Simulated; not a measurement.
# ThAg2, a composed functional: a self-consistent calculation at fixed positions

Program: an electronic-structure code (development build), plane waves with its own PAW datasets. The cell is a known structure type with other elements put in, then strained and with its atoms displaced. It was generated, and needn't be a real material.

## Input

Lengths are in Å, energies in eV and positions fractional. Keys for the starting density, mixing and convergence are left out.

```yaml
crystal:
  lattice:
    - [2.369614, 3.908844, 0.099394]
    - [-2.316327, 3.878078, 0.176383]
    - [-0.060932, 0.126012, 3.793059]
  atoms:
    - { symbol: Th, position: [0.954984, 0.108756, 0.994024] }
    - { symbol: Ag, position: [0.304386, 0.369783, 0.525871] }
    - { symbol: Ag, position: [0.643828, 0.655629, 0.487404] }
kpoints:
  mp_grid: { grid: [3, 3, 3], shift: [0, 0, 0] }
magnetization:
  spin_polarized: false
scf:
  occupations: { method: fermi_dirac }
hamiltonian:
  pseudopotentials: { kind: paw }
  xc: { exchange: pbesol, correlation: pbesol, exx: { coeff: 0.322 } }
basis:
  ecutwfc: 420
```

## Result

The hybrid ran on the mesh above. Its free energy and density were then corrected to a 5×5×5 mesh, by adding the change that a PBEsol run showed between the two meshes.

- Free energy: -28217.9578 eV per cell, -9405.9859 eV per atom (its zero depends on the PAW datasets)
- Valence electrons: 50
- k-points at the start of the run: 14
- Spin: not polarised

Electrons near each atom are the smooth valence density's integral over a sphere (radii in Å: Th 1.40, Ag 1.40). The spheres may overlap, only waves up to 11 Å⁻¹ are summed, and the values aren't ionic charges.

| Atom | Electrons |
|---|---|
| Th 1 | 8.43 |
| Ag 2 | 18.39 |
| Ag 3 | 18.41 |

Long-wave Fourier components of the smooth valence density, as the integral over the cell of the density times exp(-iG·r), in electrons:

| h k l | d, Å | Re | Im |
|---|---|---|---|
| 1 0 0 | 4.039 | -8.49 | -0.63 |
| 0 1 0 | 3.985 | -14.0 | -2.35 |
| 1 1 0 | 3.886 | -5.99 | -3.22 |
| 0 0 1 | 3.785 | -23.5 | 1.44 |
| 0 1 1 | 2.836 | 19.7 | -3.97 |
| 1 1 1 | 2.810 | 9.44 | -0.83 |
| 1 0 1 | 2.772 | 16.7 | 2.60 |
| 1 0 -1 | 2.752 | 11.6 | 2.55 |
| 0 1 -1 | 2.661 | 14.1 | -2.26 |
| 1 1 -1 | 2.623 | 13.5 | 0.27 |
| 1 -1 0 | 2.342 | 20.3 | 6.37 |
| 2 1 0 | 2.282 | 20.6 | 4.50 |
| 1 2 0 | 2.253 | 19.3 | -1.45 |
| 1 -1 -1 | 2.022 | -14.8 | -3.64 |

This state isn't known to be the ground state.
